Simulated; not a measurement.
# Cs3AlF6, PBE: a self-consistent calculation at fixed positions

Program: an electronic-structure code (development build), plane waves with its own PAW datasets. The cell is strained, with displaced atoms. It was generated, and needn't be a real material.

## Input

Lengths are in Å, energies in eV and positions fractional. Keys for the starting density, mixing and convergence are left out.

```yaml
crystal:
  lattice:
    - [-0.121006, 4.581676, 4.566933]
    - [4.586858, -0.118178, 4.564104]
    - [4.394345, 4.386335, 0.074335]
  atoms:
    - { symbol: Cs, position: [0.246248, 0.239244, 0.260231] }
    - { symbol: Cs, position: [0.749832, 0.750478, 0.745639] }
    - { symbol: Cs, position: [0.997903, 0.999644, 0.002275] }
    - { symbol: Al, position: [0.489338, 0.503352, 0.502353] }
    - { symbol: F, position: [0.314124, 0.679993, 0.305158] }
    - { symbol: F, position: [0.310142, 0.689874, 0.694535] }
    - { symbol: F, position: [0.693824, 0.313467, 0.673266] }
    - { symbol: F, position: [0.696346, 0.30949, 0.30074] }
    - { symbol: F, position: [0.298196, 0.304274, 0.707841] }
    - { symbol: F, position: [0.686068, 0.696591, 0.312969] }
kpoints:
  mp_grid: { grid: [4, 4, 4], shift: [0.0, 0.5, 0.5] }
magnetization:
  spin_polarized: false
scf:
  occupations: { method: fermi_dirac }
  lower_state_search: "off"
hamiltonian:
  pseudopotentials: { kind: paw }
  xc: pbe
basis:
  ecutwfc: 420
```

## Result

- Free energy: -22413.6772 eV per cell, -2241.3677 eV per atom (its zero depends on the PAW datasets)
- Energy extrapolated to zero smearing: -22413.6772 eV per cell
- Valence electrons: 72
- k-points at the start of the run: 32
- Spin: not polarised

Electrons near each atom are the smooth valence density's integral over a sphere (radii in Å: Cs 1.40, Al 1.40, F 0.96). The spheres may overlap, only waves up to 11 Å⁻¹ are summed, and the values aren't ionic charges.

| Atom | Electrons |
|---|---|
| Cs 1 | 6.70 |
| Cs 2 | 6.70 |
| Cs 3 | 6.75 |
| Al 4 | 6.06 |
| F 5 | 6.80 |
| F 6 | 6.79 |
| F 7 | 6.80 |
| F 8 | 6.77 |
| F 9 | 6.78 |
| F 10 | 6.78 |

Long-wave Fourier components of the smooth valence density, as its integral over the cell times exp(-iG·r), in electrons:

| h k l | d, Å | Re | Im |
|---|---|---|---|
| 1 0 0 | 5.363 | -9.42 | 0.01 |
| 0 1 0 | 5.359 | -9.69 | -0.06 |
| 1 1 1 | 5.177 | -9.53 | -0.23 |
| 0 0 1 | 5.065 | -9.96 | -0.20 |
| 0 1 1 | 4.543 | 11.9 | -0.16 |
| 1 0 1 | 4.535 | 12.7 | -0.54 |
| 1 1 0 | 4.527 | 11.8 | -1.10 |
| 1 -1 0 | 3.326 | 6.31 | 1.12 |
| 1 2 1 | 3.234 | 4.94 | 1.58 |
| 2 1 1 | 3.233 | 5.29 | -0.51 |
| 1 0 -1 | 3.180 | 4.32 | -1.43 |
| 0 1 -1 | 3.176 | 5.31 | 0.04 |
| 1 1 2 | 3.104 | 4.67 | -2.08 |
| 0 2 1 | 2.800 | 3.64 | -0.04 |

This state isn't known to be the ground state.
